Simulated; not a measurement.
# FAsO4Si, a composed functional: a self-consistent calculation at fixed positions

Program: an electronic-structure code (development build), plane waves with its own PAW datasets. The cell is a known structure type with other elements put in, at an estimated volume. It was generated, and needn't be a real material.

## Input

Lengths are in Å, energies in eV and positions fractional. Keys for the starting density, mixing and convergence are left out.

```yaml
crystal:
  lattice:
    - [0.0, 4.703948, 0.0]
    - [4.703948, 0.0, 0.0]
    - [2.351974, 2.351974, -3.640532]
  atoms:
    - { symbol: F, position: [0.5, 0.5, 0.0] }
    - { symbol: As, position: [0.75, 0.25, 0.5] }
    - { symbol: O, position: [0.283, 0.3984, 0.743] }
    - { symbol: O, position: [0.6016, 0.026, 0.257] }
    - { symbol: O, position: [0.974, 0.8586, 0.743] }
    - { symbol: O, position: [0.1414, 0.717, 0.257] }
    - { symbol: Si, position: [0.0, 0.0, 0.0] }
kpoints:
  mp_grid: { grid: [3, 3, 3], shift: [0, 0, 0] }
magnetization:
  spin_polarized: false
scf:
  occupations: { method: fermi_dirac, width: 0.0585 }
hamiltonian:
  pseudopotentials: { kind: paw }
  xc: { exchange: pbe, correlation: pbe, exx: { coeff: 0.435 } }
basis:
  ecutwfc: 420
```

## Result

The hybrid ran on the mesh above. Its free energy and density were then corrected to a 5×5×5 mesh, by adding the change that a PBE run showed between the two meshes.

- Free energy: -8558.7209 eV per cell, -1222.6744 eV per atom (its zero depends on the PAW datasets)
- Valence electrons: 50
- k-points at the start of the run: 6
- Spin: not polarised

Electrons near each atom are the smooth valence density's integral over a sphere (radii in Å: F 0.96, As 1.40, O 0.95, Si 1.40). The spheres may overlap, only waves up to 11 Å⁻¹ are summed, and the values aren't ionic charges.

| Atom | Electrons |
|---|---|
| F 1 | 6.61 |
| As 2 | 13.29 |
| O 3 | 5.56 |
| O 4 | 5.56 |
| O 5 | 5.56 |
| O 6 | 5.56 |
| Si 7 | 5.69 |

Long-wave Fourier components of the smooth valence density, as its integral over the cell times exp(-iG·r), in electrons:

| h k l | d, Å | Re | Im |
|---|---|---|---|
| 0 1 0 | 3.951 | -1.49 | -6.12 |
| 0 1 1 | 3.951 | -1.49 | 6.12 |
| 1 0 0 | 3.951 | -1.49 | 6.12 |
| 1 0 1 | 3.951 | -1.49 | -6.12 |
| 0 0 1 | 3.640 | -4.31 | 0.00 |
| 1 1 1 | 3.326 | -4.56 | 0.00 |
| 1 -1 0 | 3.326 | -4.56 | 0.00 |
| 1 1 0 | 2.456 | 13.8 | 12.4 |
| 1 1 2 | 2.456 | 13.8 | -12.4 |
| 1 -1 1 | 2.456 | 13.8 | 12.4 |
| 1 -1 -1 | 2.456 | 13.8 | -12.4 |
| 0 2 1 | 2.352 | 3.64 | 0.00 |
| 2 0 1 | 2.352 | 3.64 | 0.00 |
| 0 1 2 | 2.157 | -6.28 | -10.6 |

This state isn't known to be the ground state.
